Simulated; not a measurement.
# NiCd, PBEsol: a self-consistent calculation at fixed positions

Program: an electronic-structure code (development build), plane waves with its own PAW datasets. The cell is a known structure type with other elements put in, then strained and with its atoms displaced. It was generated, and needn't be a real material.

## Input

Lengths are in Å, energies in eV and positions fractional. Keys for the starting density, mixing and convergence are left out.

```yaml
crystal:
  lattice:
    - [3.382038, -0.049281, -0.071498]
    - [-0.049281, 3.304663, 0.022069]
    - [-0.071498, 0.022069, 3.377231]
  atoms:
    - { symbol: Ni, position: [0.619046, 0.630237, 0.497774] }
    - { symbol: Cd, position: [0.004131, 0.996409, 0.063689] }
kpoints:
  mp_grid: { grid: [5, 5, 5], shift: [0.5, 0.0, 0.0] }
magnetization:
  spin_polarized: false
scf:
  occupations: { method: cold, width: 0.0117 }
  lower_state_search: "off"
hamiltonian:
  pseudopotentials: { kind: paw }
  xc: pbesol
basis:
  ecutwfc: 420
```

## Result

- Free energy: -13987.7833 eV per cell, -6993.8917 eV per atom (its zero depends on the PAW datasets)
- Energy extrapolated to zero smearing: -13987.7833 eV per cell
- Valence electrons: 38
- k-points at the start of the run: 63
- Spin: not polarised

Electrons near each atom are the smooth valence density's integral over a sphere (radii in Å: Ni 1.38, Cd 1.40). The spheres may overlap, only waves up to 11 Å⁻¹ are summed, and the values aren't ionic charges.

| Atom | Electrons |
|---|---|
| Ni 1 | 17.37 |
| Cd 2 | 18.83 |

Long-wave Fourier components of the smooth valence density, as its integral over the cell times exp(-iG·r), in electrons:

| h k l | d, Å | Re | Im |
|---|---|---|---|
| 1 0 0 | 3.379 | 3.97 | 9.42 |
| 0 0 1 | 3.375 | -1.04 | -5.86 |
| 0 1 0 | 3.303 | 4.59 | 10.7 |
| 1 0 -1 | 2.439 | 19.3 | -4.21 |
| 1 -1 0 | 2.397 | 23.2 | 0.30 |
| 0 1 1 | 2.375 | 18.6 | -12.7 |
| 0 1 -1 | 2.346 | 17.9 | -4.25 |
| 1 0 1 | 2.339 | 18.7 | -12.4 |
| 1 1 0 | 2.328 | 10.9 | -11.8 |
| 1 -1 -1 | 1.991 | -1.86 | 2.57 |
| 1 1 -1 | 1.935 | 8.29 | 13.6 |
| 1 -1 1 | 1.919 | -2.24 | -4.66 |
| 1 1 1 | 1.899 | 7.76 | 6.68 |
| 2 0 0 | 1.689 | 7.90 | -9.35 |

This state isn't known to be the ground state.
